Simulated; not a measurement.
# SnZr2Sb3, HSE06: a self-consistent calculation at fixed positions

Program: an electronic-structure code (development build), plane waves with its own PAW datasets. The cell is a known structure type with other elements put in, at an estimated volume, with no exact symmetry. It was generated, and needn't be a real material.

## Input

Lengths are in Å, energies in eV and positions fractional. Keys for the starting density, mixing and convergence are left out.

```yaml
crystal:
  lattice:
    - [4.15650449, -0.05237516, 0.13600679]
    - [-0.05237516, 4.11404099, -0.15461315]
    - [0.30018893, -0.34125657, 8.79235858]
  atoms:
    - { symbol: Sn, position: [0.005912, 0.020285, 0.006363] }
    - { symbol: Zr, position: [0.009716, 0.498298, 0.726839] }
    - { symbol: Zr, position: [0.51728, 0.018025, 0.263606] }
    - { symbol: Sb, position: [0.487782, 0.500306, 0.992712] }
    - { symbol: Sb, position: [0.957801, 0.521052, 0.394242] }
    - { symbol: Sb, position: [0.484475, 0.997652, 0.613996] }
kpoints:
  mp_grid: { grid: [3, 3, 1], shift: [0, 0, 0] }
magnetization:
  spin_polarized: false
scf:
  occupations: { method: fermi_dirac }
hamiltonian:
  pseudopotentials: { kind: paw }
  xc: hse06
basis:
  ecutwfc: 420
```

## Result

The hybrid ran on the mesh above. Its free energy and density were then corrected to a 4×5×2 mesh, by adding the change that a PBE run showed between the two meshes.

- Free energy: -33869.8307 eV per cell, -5644.9718 eV per atom (its zero depends on the PAW datasets)
- Valence electrons: 83
- k-points at the start of the run: 5
- Spin: not polarised

Electrons near each atom are the smooth valence density's integral over a sphere (radii in Å: Sn 1.40, Zr 1.40, Sb 1.40). The spheres may overlap, only waves up to 11 Å⁻¹ are summed, and the values aren't ionic charges.

| Atom | Electrons |
|---|---|
| Sn 1 | 12.38 |
| Zr 2 | 9.87 |
| Zr 3 | 9.85 |
| Sb 4 | 13.24 |
| Sb 5 | 13.15 |
| Sb 6 | 13.16 |

Long-wave Fourier components of the smooth valence density, as its integral over the cell times exp(-iG·r), in electrons:

| h k l | d, Å | Re | Im |
|---|---|---|---|
| 0 0 1 | 8.759 | 2.83 | 0.59 |
| 0 0 2 | 4.380 | 10.1 | -0.99 |
| 1 0 0 | 4.149 | -1.07 | 1.01 |
| 0 1 0 | 4.104 | -0.82 | -0.61 |
| 1 0 1 | 3.848 | 2.39 | -1.93 |
| 0 1 -1 | 3.829 | -0.08 | -0.17 |
| 1 0 -1 | 3.658 | -4.86 | -2.89 |
| 0 1 1 | 3.614 | -0.18 | -4.11 |
| 1 0 2 | 3.115 | -3.14 | 12.5 |
| 0 1 -2 | 3.114 | -0.82 | 16.6 |
| 1 -1 0 | 2.950 | -11.5 | -2.28 |
| 0 0 3 | 2.920 | 28.5 | -0.08 |
| 1 0 -2 | 2.918 | 3.46 | -13.5 |
| 0 1 2 | 2.889 | -2.73 | -15.7 |

This state isn't known to be the ground state.
